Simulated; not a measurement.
# Ir6Mo2, revPBE: a self-consistent calculation at fixed positions

Program: an electronic-structure code (development build), plane waves with its own PAW datasets. The cell is a crystal's, with a point defect. It was generated, and needn't be a real material.

## Input

Lengths are in Å, energies in eV and positions fractional. Keys for the starting density, mixing and convergence are left out.

```yaml
crystal:
  lattice:
    - [2.732807, 4.764067, 0.111578]
    - [-2.838294, 4.82497, 0.020288]
    - [0.072956, 0.060842, 4.171974]
  atoms:
    - { symbol: Ir, position: [0.827955, 0.834856, 0.199568] }
    - { symbol: Ir, position: [0.169925, 0.64821, 0.778886] }
    - { symbol: Ir, position: [0.311015, 0.840011, 0.225006] }
    - { symbol: Ir, position: [0.147781, 0.158113, 0.744548] }
    - { symbol: Ir, position: [0.847669, 0.322253, 0.219215] }
    - { symbol: Mo, position: [0.691003, 0.140578, 0.775864] }
    - { symbol: Ir, position: [0.334715, 0.346959, 0.253434] }
    - { symbol: Mo, position: [0.691747, 0.669278, 0.726354] }
kpoints:
  mp_grid: { grid: [4, 4, 4], shift: [0.0, 0.0, 0.5] }
magnetization:
  spin_polarized: false
scf:
  occupations: { method: fermi_dirac }
  lower_state_search: "off"
hamiltonian:
  pseudopotentials: { kind: paw }
  xc: revpbe
basis:
  ecutwfc: 420
```

## Result

- Free energy: -81589.4628 eV per cell, -10198.6829 eV per atom (its zero depends on the PAW datasets)
- Energy extrapolated to zero smearing: -81589.3700 eV per cell
- Valence electrons: 130
- k-points at the start of the run: 32
- Spin: not polarised

Electrons near each atom are the smooth valence density's integral over a sphere (radii in Å: Ir 1.40, Mo 1.40). The spheres may overlap, only waves up to 11 Å⁻¹ are summed, and the values aren't ionic charges.

| Atom | Electrons |
|---|---|
| Ir 1 | 16.68 |
| Ir 2 | 16.61 |
| Ir 3 | 16.35 |
| Ir 4 | 16.47 |
| Ir 5 | 16.49 |
| Mo 6 | 13.32 |
| Ir 7 | 16.32 |
| Mo 8 | 13.12 |

Long-wave Fourier components of the smooth valence density, as its integral over the cell times exp(-iG·r), in electrons:

| h k l | d, Å | Re | Im |
|---|---|---|---|
| 0 1 0 | 4.862 | 1.39 | 0.43 |
| 1 1 0 | 4.792 | 1.05 | 1.75 |
| 1 0 0 | 4.768 | 9.05 | -3.65 |
| 0 0 1 | 4.169 | 10.2 | -4.61 |
| 1 0 1 | 3.209 | 3.74 | 6.08 |
| 1 1 1 | 3.191 | 2.88 | 1.63 |
| 0 1 -1 | 3.189 | 2.78 | 1.65 |
| 0 1 1 | 3.141 | 1.01 | 2.96 |
| 1 1 -1 | 3.101 | 2.39 | 5.55 |
| 1 0 -1 | 3.072 | 1.89 | -2.02 |
| 1 2 0 | 2.799 | -4.18 | -5.89 |
| 1 -1 0 | 2.784 | 0.56 | 3.99 |
| 2 1 0 | 2.744 | 0.21 | -7.83 |
| 0 2 0 | 2.431 | -24.1 | 1.84 |

This state isn't known to be the ground state.
